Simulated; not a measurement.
# O6Ba2NCo, r2SCAN +U: a self-consistent calculation at fixed positions

Program: an electronic-structure code (development build), plane waves with its own PAW datasets. The cell is a known structure type with other elements put in, then strained and with its atoms displaced. It was generated, and needn't be a real material.

## Input

Lengths are in Å, energies in eV and positions fractional. Keys for the starting density, mixing and convergence are left out.

```yaml
crystal:
  lattice:
    - [-0.032117, 3.885566, 3.847431]
    - [3.889081, -0.019028, 3.834342]
    - [3.937168, 3.920564, -0.067115]
  atoms:
    - { symbol: O, position: [0.759056, 0.228, 0.25264] }
    - { symbol: O, position: [0.276722, 0.722304, 0.260492] }
    - { symbol: O, position: [0.279266, 0.754325, 0.713611] }
    - { symbol: O, position: [0.698014, 0.28753, 0.755049] }
    - { symbol: O, position: [0.245189, 0.260895, 0.748775] }
    - { symbol: O, position: [0.727726, 0.737727, 0.285398] }
    - { symbol: Ba, position: [0.254243, 0.242378, 0.251248] }
    - { symbol: Ba, position: [0.767714, 0.747141, 0.783186] }
    - { symbol: "N", position: [0.51055, 0.495496, 0.47417] }
    - { symbol: Co, position: [0.020044, 0.00247, 0.002709], spin: 3.0 }
kpoints:
  mp_grid: { grid: [4, 4, 4], shift: [0.0, 0.5, 0.5] }
magnetization:
  spin_polarized: true
scf:
  occupations: { method: gaussian, width: 0.0188 }
hamiltonian:
  pseudopotentials: { kind: paw }
  xc: r2scan
  hubbard:
    projectors: all-electron-ortho-atomic
    sites:
      - { species: Co, l: d, u_eff: 2.52 }
      - { species: "N", l: p, u_eff: 0.0 }
    v: [{ species: [Co, "N"], l: [d, p], v: 0.79, r_cut: 4.521 }]
basis:
  ecutwfc: 500
```

## Result

- Free energy: -20847.8143 eV per cell, -2084.7814 eV per atom (its zero depends on the PAW datasets)
- Energy extrapolated to zero smearing: -20847.8142 eV per cell
- Valence electrons: 78
- k-points at the start of the run: 32
- Spin: collinear
- Total spin moment of the cell: about 2.0 μB

Electrons near each atom are the smooth valence density's integral over a sphere (radii in Å: O 0.95, Ba 1.40, N 1.02, Co 1.39). The spheres may overlap, only waves up to 11 Å⁻¹ are summed, and the values aren't ionic charges. The spin moments are the program's own, from other spheres that don't overlap.

| Atom | Electrons | Spin moment, μB |
|---|---|---|
| O 1 | 5.61 | 0.00 |
| O 2 | 5.60 | -0.10 |
| O 3 | 5.52 | -0.37 |
| O 4 | 5.49 | -0.45 |
| O 5 | 5.59 | 0.15 |
| O 6 | 5.55 | -0.04 |
| Ba 7 | 7.47 | 0.00 |
| Ba 8 | 7.47 | 0.00 |
| N 9 | 4.26 | 0.17 |
| Co 10 | 16.83 | 2.48 |

Long-wave Fourier components of the smooth valence density, as its integral over the cell times exp(-iG·r), in electrons:

| h k l | d, Å | Re | Im |
|---|---|---|---|
| 0 0 1 | 4.567 | 9.06 | -1.02 |
| 1 0 0 | 4.513 | 7.03 | -1.78 |
| 0 1 0 | 4.493 | 8.59 | -0.26 |
| 1 1 1 | 4.463 | 7.97 | -2.51 |
| 0 1 1 | 3.929 | 17.0 | -2.48 |
| 1 0 1 | 3.912 | 17.6 | -0.51 |
| 1 1 0 | 3.874 | 16.9 | -2.77 |
| 1 0 -1 | 2.787 | 12.2 | -0.40 |
| 1 1 2 | 2.777 | 11.4 | -4.57 |
| 0 1 -1 | 2.772 | 12.1 | -1.02 |
| 1 -1 0 | 2.767 | 12.7 | -0.83 |
| 2 1 1 | 2.734 | 11.4 | -6.16 |
| 1 2 1 | 2.730 | 11.3 | -3.17 |
| 0 1 2 | 2.384 | 9.01 | -0.76 |

This state isn't known to be the ground state.
